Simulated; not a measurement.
# Mn2Ge2S4Br2, r2SCAN: a self-consistent calculation at fixed positions

Program: an electronic-structure code (development build), plane waves with its own PAW datasets. The cell is a slab in vacuum. It was generated, and needn't be a real material.

## Input

Lengths are in Å, energies in eV and positions fractional. Keys for the starting density, mixing and convergence are left out.

```yaml
crystal:
  lattice:
    - [9.610438, 0.0, 0.0]
    - [0.196082, -6.484138, 0.0]
    - [0.0, 0.0, 20.00626523]
  atoms:
    - { symbol: Mn, position: [0.483868, 0.97492, 0.44101608] }
    - { symbol: Ge, position: [0.805492, 0.488132, 0.50117759] }
    - { symbol: Ge, position: [0.169257, 0.267518, 0.5751331] }
    - { symbol: S, position: [0.781948, 0.825057, 0.42486691] }
    - { symbol: S, position: [0.242452, 0.130067, 0.47179824] }
    - { symbol: Br, position: [0.427834, 0.658098, 0.51666152] }
    - { symbol: Br, position: [0.556393, 0.174768, 0.56192156] }
    - { symbol: S, position: [0.056325, 0.63124, 0.50658078] }
    - { symbol: S, position: [0.92591, 0.131822, 0.56103259] }
    - { symbol: Mn, position: [0.997666, 0.956302, 0.44811816] }
kpoints:
  mp_grid: { grid: [2, 3, 1], shift: [0.5, 0.0, 0.0] }
magnetization:
  spin_polarized: false
scf:
  occupations: { method: fermi_dirac }
  lower_state_search: "off"
hamiltonian:
  pseudopotentials: { kind: paw }
  xc: r2scan
efield:
  axis: 3
  dipole_correction: true
basis:
  ecutwfc: 500
```

## Result

- Free energy: -25615.4229 eV per cell, -2561.5423 eV per atom (its zero depends on the PAW datasets)
- Energy extrapolated to zero smearing: -25615.1581 eV per cell
- Valence electrons: 96
- k-points at the start of the run: 3
- Spin: not polarised

Electrons near each atom are the smooth valence density's integral over a sphere (radii in Å: Mn 1.40, Ge 1.40, S 1.32, Br 1.40). The spheres may overlap, only waves up to 11 Å⁻¹ are summed, and the values aren't ionic charges.

| Atom | Electrons |
|---|---|
| Mn 1 | 13.73 |
| Ge 2 | 12.29 |
| Ge 3 | 12.48 |
| S 4 | 5.15 |
| S 5 | 5.20 |
| Br 6 | 5.97 |
| Br 7 | 5.95 |
| S 8 | 5.09 |
| S 9 | 5.08 |
| Mn 10 | 14.02 |

Long-wave Fourier components of the smooth valence density, as its integral over the cell times exp(-iG·r), in electrons:

| h k l | d, Å | Re | Im |
|---|---|---|---|
| 0 0 1 | 20.006 | -89.7 | -1.57 |
| 0 0 2 | 10.003 | 72.4 | 3.45 |
| 1 0 0 | 9.606 | 10.7 | -0.46 |
| 1 0 1 | 8.660 | -5.36 | 2.00 |
| 1 0 -1 | 8.660 | -14.8 | -2.01 |
| 1 0 2 | 6.929 | 0.59 | -2.05 |
| 1 0 -2 | 6.929 | 16.4 | 4.78 |
| 0 0 3 | 6.669 | -48.7 | -5.76 |
| 0 1 0 | 6.484 | 17.7 | -6.92 |
| 0 1 1 | 6.168 | -3.81 | -3.62 |
| 0 1 -1 | 6.168 | -27.0 | 15.0 |
| 1 0 3 | 5.478 | 2.20 | 0.29 |
| 1 0 -3 | 5.478 | -14.8 | -7.27 |
| 1 1 0 | 5.451 | -14.9 | -10.8 |

This state isn't known to be the ground state.
